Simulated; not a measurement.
# Ba2F2Pb2Sb2, r2SCAN: a self-consistent calculation at fixed positions

Program: an electronic-structure code (development build), plane waves with its own PAW datasets. The cell is a known structure type with other elements put in, at an estimated volume. It was generated, and needn't be a real material.

## Input

Lengths are in Å, energies in eV and positions fractional. Keys for the starting density, mixing and convergence are left out.

```yaml
crystal:
  lattice:
    - [4.669914, 0.0, 0.0]
    - [0.0, 4.669914, 0.0]
    - [0.0, 0.0, 10.289109]
  atoms:
    - { symbol: Ba, position: [0.75, 0.75, 0.35079] }
    - { symbol: Ba, position: [0.25, 0.25, 0.64921] }
    - { symbol: F, position: [0.25, 0.75, 0.5] }
    - { symbol: F, position: [0.75, 0.25, 0.5] }
    - { symbol: Pb, position: [0.25, 0.75, 0.0] }
    - { symbol: Pb, position: [0.75, 0.25, 0.0] }
    - { symbol: Sb, position: [0.25, 0.25, 0.16604] }
    - { symbol: Sb, position: [0.75, 0.75, 0.83396] }
kpoints:
  mp_grid: { grid: [4, 4, 2], shift: [0.0, 0.0, 0.5] }
magnetization:
  spin_polarized: false
scf:
  occupations: { method: fermi_dirac, width: 0.0644 }
  lower_state_search: "off"
hamiltonian:
  pseudopotentials: { kind: paw }
  xc: r2scan
basis:
  ecutwfc: 500
```

## Result

- Free energy: -50395.4974 eV per cell, -6299.4372 eV per atom (its zero depends on the PAW datasets)
- Energy extrapolated to zero smearing: -50395.4831 eV per cell
- Valence electrons: 92
- k-points at the start of the run: 6
- Spin: not polarised

Electrons near each atom are the smooth valence density's integral over a sphere (radii in Å: Ba 1.40, F 0.96, Pb 1.40, Sb 1.40). The spheres may overlap, only waves up to 11 Å⁻¹ are summed, and the values aren't ionic charges.

| Atom | Electrons |
|---|---|
| Ba 1 | 7.30 |
| Ba 2 | 7.30 |
| F 3 | 6.70 |
| F 4 | 6.70 |
| Pb 5 | 12.23 |
| Pb 6 | 12.23 |
| Sb 7 | 13.28 |
| Sb 8 | 13.28 |

Long-wave Fourier components of the smooth valence density, as its integral over the cell times exp(-iG·r), in electrons:

| h k l | d, Å | Re | Im |
|---|---|---|---|
| 0 0 1 | 10.289 | 16.3 | 0.00 |
| 0 0 2 | 5.145 | 19.0 | 0.00 |
| 0 1 1 | 4.252 | -10.7 | 0.00 |
| 0 1 -1 | 4.252 | 10.7 | 0.00 |
| 1 0 1 | 4.252 | -10.7 | 0.00 |
| 1 0 -1 | 4.252 | 10.7 | 0.00 |
| 0 1 2 | 3.458 | -25.5 | 0.00 |
| 0 1 -2 | 3.458 | 25.5 | 0.00 |
| 1 0 2 | 3.458 | -25.5 | 0.00 |
| 1 0 -2 | 3.458 | 25.5 | 0.00 |
| 0 0 3 | 3.430 | -6.63 | 0.00 |
| 1 1 0 | 3.302 | 1.02 | 0.00 |
| 1 -1 0 | 3.302 | -1.02 | 0.00 |
| 1 1 1 | 3.144 | -0.54 | 0.00 |

This state isn't known to be the ground state.
